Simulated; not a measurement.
# Ir4Mo4Sb2, PBE: a self-consistent calculation at fixed positions

Program: an electronic-structure code (development build), plane waves with its own PAW datasets. The cell is a known structure type with other elements put in, at an estimated volume. It was generated, and needn't be a real material.

## Input

Lengths are in Å, energies in eV and positions fractional. Keys for the starting density, mixing and convergence are left out.

```yaml
crystal:
  lattice:
    - [6.243732, 0.0, 0.0]
    - [0.0, 3.052524, 0.0]
    - [-2.389399, 0.0, 8.649304]
  atoms:
    - { symbol: Ir, position: [0.2783, 0.25, 0.9891] }
    - { symbol: Ir, position: [0.7217, 0.75, 0.0109] }
    - { symbol: Mo, position: [0.6645, 0.25, 0.4802] }
    - { symbol: Mo, position: [0.3355, 0.75, 0.5198] }
    - { symbol: Sb, position: [0.9971, 0.25, 0.3378] }
    - { symbol: Sb, position: [0.0029, 0.75, 0.6622] }
    - { symbol: Ir, position: [0.526, 0.25, 0.6933] }
    - { symbol: Ir, position: [0.474, 0.75, 0.3067] }
    - { symbol: Mo, position: [0.8943, 0.25, 0.8857] }
    - { symbol: Mo, position: [0.1057, 0.75, 0.1143] }
kpoints:
  mp_grid: { grid: [3, 6, 2], shift: [0.5, 0.0, 0.5] }
magnetization:
  spin_polarized: false
scf:
  occupations: { method: fermi_dirac }
  lower_state_search: "off"
hamiltonian:
  pseudopotentials: { kind: paw }
  xc: pbe
basis:
  ecutwfc: 420
```

## Result

- Free energy: -80521.6631 eV per cell, -8052.1663 eV per atom (its zero depends on the PAW datasets)
- Energy extrapolated to zero smearing: -80521.5045 eV per cell
- Valence electrons: 154
- k-points at the start of the run: 12
- Spin: not polarised

Electrons near each atom are the smooth valence density's integral over a sphere (radii in Å: Ir 1.40, Mo 1.40, Sb 1.40). The spheres may overlap, only waves up to 11 Å⁻¹ are summed, and the values aren't ionic charges.

| Atom | Electrons |
|---|---|
| Ir 1 | 16.40 |
| Ir 2 | 16.40 |
| Mo 3 | 13.76 |
| Mo 4 | 13.76 |
| Sb 5 | 13.43 |
| Sb 6 | 13.43 |
| Ir 7 | 16.69 |
| Ir 8 | 16.69 |
| Mo 9 | 13.73 |
| Mo 10 | 13.73 |

Long-wave Fourier components of the smooth valence density, as its integral over the cell times exp(-iG·r), in electrons:

| h k l | d, Å | Re | Im |
|---|---|---|---|
| 0 0 1 | 8.649 | -0.17 | 0.00 |
| 1 0 0 | 6.018 | -2.00 | 0.00 |
| 1 0 -1 | 5.703 | 26.4 | 0.00 |
| 1 0 1 | 4.419 | 7.44 | 0.00 |
| 0 0 2 | 4.325 | 18.8 | 0.00 |
| 1 0 -2 | 4.062 | 7.45 | 0.00 |
| 1 0 2 | 3.138 | -11.4 | 0.00 |
| 2 0 -1 | 3.111 | -19.5 | 0.00 |
| 2 0 0 | 3.009 | 14.2 | 0.00 |
| 1 0 -3 | 2.921 | -4.48 | 0.00 |
| 0 0 3 | 2.883 | 30.8 | 0.00 |
| 0 1 1 | 2.878 | 12.4 | 0.00 |
| 0 1 -1 | 2.878 | -12.4 | 0.00 |
| 2 0 -2 | 2.852 | -28.6 | 0.00 |

This state isn't known to be the ground state.
